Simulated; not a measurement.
# S4Li2Os2, LDA: a self-consistent calculation at fixed positions

Program: an electronic-structure code (development build), plane waves with its own PAW datasets. The cell is a known structure type with other elements put in, at an estimated volume. It was generated, and needn't be a real material.

## Input

Lengths are in Å, energies in eV and positions fractional. Keys for the starting density, mixing and convergence are left out.

```yaml
crystal:
  lattice:
    - [0.0, 0.0, 5.14573578]
    - [5.95571296, 0.0, 0.0]
    - [2.97785648, 5.16002967, -2.5728674]
  atoms:
    - { symbol: S, position: [0.865, 0.085, 0.23] }
    - { symbol: S, position: [0.635, 0.915, 0.77] }
    - { symbol: S, position: [0.135, 0.315, 0.77] }
    - { symbol: S, position: [0.365, 0.685, 0.23] }
    - { symbol: Li, position: [0.28, 0.72, 0.56] }
    - { symbol: Li, position: [0.72, 0.28, 0.44] }
    - { symbol: Os, position: [0.0, 0.0, 0.0], spin: 2, spin_axis: [0.45888, 0.79514, -0.39647] }
    - { symbol: Os, position: [0.5, 0.0, 0.0], spin: -2, spin_axis: [0.45888, 0.79514, -0.39647] }
kpoints:
  mp_grid: { grid: [4, 4, 4], shift: [0.0, 0.0, 0.5] }
magnetization:
  noncollinear: true
  spin_orbit: false
scf:
  occupations: { method: cold, width: 0.043 }
hamiltonian:
  pseudopotentials: { kind: paw }
  xc: lda
basis:
  ecutwfc: 420
```

## Result

- Free energy: -26119.7874 eV per cell, -3264.9734 eV per atom (its zero depends on the PAW datasets)
- Energy extrapolated to zero smearing: -26119.7871 eV per cell
- Valence electrons: 62
- k-points at the start of the run: 17
- Spin: spinor wavefunctions, with every site's spin moment under 0.01 μB

Electrons near each atom are the smooth valence density's integral over a sphere (radii in Å: S 1.32, Li 1.40, Os 1.40). The spheres may overlap, only waves up to 11 Å⁻¹ are summed, and the values aren't ionic charges.

| Atom | Electrons |
|---|---|
| S 1 | 5.95 |
| S 2 | 5.95 |
| S 3 | 5.95 |
| S 4 | 5.95 |
| Li 5 | 2.84 |
| Li 6 | 2.84 |
| Os 7 | 16.02 |
| Os 8 | 16.00 |

Long-wave Fourier components of the smooth valence density, as its integral over the cell times exp(-iG·r), in electrons:

| h k l | d, Å | Re | Im |
|---|---|---|---|
| 0 0 1 | 5.160 | 23.8 | 0.00 |
| 0 1 0 | 5.158 | 29.3 | 0.00 |
| 0 1 1 | 5.158 | 29.3 | 0.00 |
| 1 0 0 | 4.605 | -0.80 | 0.00 |
| 1 0 -1 | 4.605 | -0.80 | 0.00 |
| 1 1 0 | 3.894 | 4.14 | 0.00 |
| 1 -1 -1 | 3.894 | 4.14 | 0.00 |
| 1 1 1 | 3.108 | -3.48 | -10.4 |
| 1 1 -1 | 3.108 | -3.48 | 10.4 |
| 1 -1 -2 | 3.108 | -3.48 | -10.4 |
| 1 -1 0 | 3.108 | -3.48 | 10.4 |
| 0 1 2 | 2.979 | 18.0 | 0.00 |
| 0 1 -1 | 2.979 | 18.0 | 0.00 |
| 0 2 1 | 2.978 | 13.4 | 0.00 |

This state isn't known to be the ground state.
